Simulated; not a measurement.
# Au4Zr8, BLYP: a self-consistent calculation at fixed positions

Program: an electronic-structure code (development build), plane waves with its own PAW datasets. The cell is a known structure type with other elements put in, then strained and with its atoms displaced. It was generated, and needn't be a real material.

## Input

Lengths are in Å, energies in eV and positions fractional. Keys for the starting density, mixing and convergence are left out.

```yaml
crystal:
  lattice:
    - [6.420825, -0.041405, -0.201093]
    - [-0.028707, 4.470592, -0.110338]
    - [-0.251769, -0.199248, 7.86182]
  atoms:
    - { symbol: Au, position: [0.250472, 0.227535, 0.393203] }
    - { symbol: Au, position: [0.262822, 0.738129, 0.887503] }
    - { symbol: Au, position: [0.759953, 0.291018, 0.131674] }
    - { symbol: Au, position: [0.755337, 0.76613, 0.614881] }
    - { symbol: Zr, position: [0.129605, 0.257379, 0.092716] }
    - { symbol: Zr, position: [0.382386, 0.739349, 0.556449] }
    - { symbol: Zr, position: [0.667497, 0.295599, 0.419291] }
    - { symbol: Zr, position: [0.878031, 0.757679, 0.921888] }
    - { symbol: Zr, position: [0.012055, 0.226403, 0.649445] }
    - { symbol: Zr, position: [0.484819, 0.748422, 0.174763] }
    - { symbol: Zr, position: [0.513805, 0.238, 0.80394] }
    - { symbol: Zr, position: [0.980772, 0.728568, 0.309186] }
kpoints:
  mp_grid: { grid: [3, 4, 3], shift: [0.0, 0.0, 0.0] }
magnetization:
  spin_polarized: false
scf:
  occupations: { method: fermi_dirac, width: 0.0209 }
  lower_state_search: "off"
hamiltonian:
  pseudopotentials: { kind: paw }
  xc: blyp
basis:
  ecutwfc: 420
```

## Result

- Free energy: -86272.7994 eV per cell, -7189.3999 eV per atom (its zero depends on the PAW datasets)
- Energy extrapolated to zero smearing: -86272.7879 eV per cell
- Valence electrons: 172
- k-points at the start of the run: 19
- Spin: not polarised

Electrons near each atom are the smooth valence density's integral over a sphere (radii in Å: Au 1.40, Zr 1.40). The spheres may overlap, only waves up to 11 Å⁻¹ are summed, and the values aren't ionic charges.

| Atom | Electrons |
|---|---|
| Au 1 | 18.44 |
| Au 2 | 18.30 |
| Au 3 | 18.51 |
| Au 4 | 18.51 |
| Zr 5 | 10.57 |
| Zr 6 | 10.54 |
| Zr 7 | 10.67 |
| Zr 8 | 10.44 |
| Zr 9 | 10.26 |
| Zr 10 | 10.20 |
| Zr 11 | 10.09 |
| Zr 12 | 10.31 |

Long-wave Fourier components of the smooth valence density, as its integral over the cell times exp(-iG·r), in electrons:

| h k l | d, Å | Re | Im |
|---|---|---|---|
| 0 0 1 | 7.843 | -4.49 | -3.94 |
| 1 0 0 | 6.411 | 1.96 | 2.00 |
| 1 0 -1 | 5.126 | 3.92 | 1.22 |
| 1 0 1 | 4.815 | 5.76 | -5.25 |
| 0 1 0 | 4.466 | -3.63 | 0.90 |
| 0 1 -1 | 3.968 | 20.5 | -1.28 |
| 0 0 2 | 3.921 | 4.84 | -3.05 |
| 0 1 1 | 3.799 | -27.2 | 9.53 |
| 1 -1 0 | 3.691 | 0.72 | -1.00 |
| 1 1 0 | 3.638 | 1.21 | -7.23 |
| 1 0 -2 | 3.444 | -31.7 | -1.83 |
| 1 1 -1 | 3.403 | 28.2 | 2.49 |
| 1 -1 1 | 3.346 | -26.4 | 2.26 |
| 1 -1 -1 | 3.333 | -19.2 | -3.58 |

This state isn't known to be the ground state.
